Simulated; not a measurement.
# F6SnFe, a composed functional: a self-consistent calculation at fixed positions

Program: an electronic-structure code (development build), plane waves with its own PAW datasets. The cell is a crystal's, with a point defect. It was generated, and needn't be a real material.

## Input

Lengths are in Å, energies in eV and positions fractional. Keys for the starting density, mixing and convergence are left out.

```yaml
crystal:
  lattice:
    - [5.07953, -0.036695, 0.194998]
    - [-2.571544, 4.517327, -0.205466]
    - [-2.376907, 1.407113, 4.51419]
  atoms:
    - { symbol: F, position: [0.409426, 0.97181, 0.252759] }
    - { symbol: Sn, position: [0.023353, 0.18706, 0.25887] }
    - { symbol: F, position: [0.832619, 0.606303, 0.290722] }
    - { symbol: F, position: [0.592161, 0.006892, 0.736728] }
    - { symbol: F, position: [0.962038, 0.818094, 0.726604] }
    - { symbol: F, position: [0.174378, 0.38514, 0.772824] }
    - { symbol: Fe, position: [0.459409, 0.466388, 0.49586] }
    - { symbol: F, position: [0.974889, 0.001142, 0.972498] }
kpoints:
  mp_grid: { grid: [4, 4, 4], shift: [0.0, 0.0, 0.5] }
magnetization:
  spin_polarized: false
scf:
  occupations: { method: methfessel_paxton, width: 0.0295 }
  lower_state_search: "off"
hamiltonian:
  pseudopotentials: { kind: paw }
  xc: { exchange: { slater: 0.49, rpw86: 0.51 }, correlation: lyp }
total_charge: 2
basis:
  ecutwfc: 420
```

## Result

- Free energy: -15198.6346 eV per cell, -1899.8293 eV per atom (its zero depends on the PAW datasets)
- Energy extrapolated to zero smearing: -15198.6346 eV per cell
- Valence electrons: 70
- k-points at the start of the run: 32
- Spin: not polarised

Electrons near each atom are the smooth valence density's integral over a sphere (radii in Å: F 0.96, Sn 1.40, Fe 1.40). The spheres may overlap, only waves up to 11 Å⁻¹ are summed, and the values aren't ionic charges.

| Atom | Electrons |
|---|---|
| F 1 | 6.37 |
| Sn 2 | 12.00 |
| F 3 | 6.40 |
| F 4 | 6.32 |
| F 5 | 6.42 |
| F 6 | 6.38 |
| Fe 7 | 14.92 |
| F 8 | 6.44 |

Long-wave Fourier components of the smooth valence density, as its integral over the cell times exp(-iG·r), in electrons:

| h k l | d, Å | Re | Im |
|---|---|---|---|
| 0 0 1 | 4.634 | -10.2 | -3.45 |
| 0 1 0 | 4.337 | 2.39 | -5.87 |
| 1 0 0 | 4.241 | 4.74 | -2.64 |
| 1 -1 -1 | 4.122 | -3.32 | 2.45 |
| 1 -1 0 | 3.901 | 18.6 | 5.55 |
| 0 1 1 | 3.696 | 11.7 | 1.33 |
| 1 0 -1 | 3.645 | 15.3 | 3.85 |
| 0 1 -1 | 2.814 | 19.3 | 0.26 |
| 1 0 1 | 2.783 | 14.6 | 0.00 |
| 1 -1 -2 | 2.625 | 15.8 | -4.98 |
| 1 -2 -1 | 2.593 | 3.57 | -5.11 |
| 1 1 0 | 2.567 | -0.24 | 2.81 |
| 2 -1 -1 | 2.534 | -0.80 | 5.79 |
| 1 -1 1 | 2.456 | -9.50 | 2.65 |

This state isn't known to be the ground state.
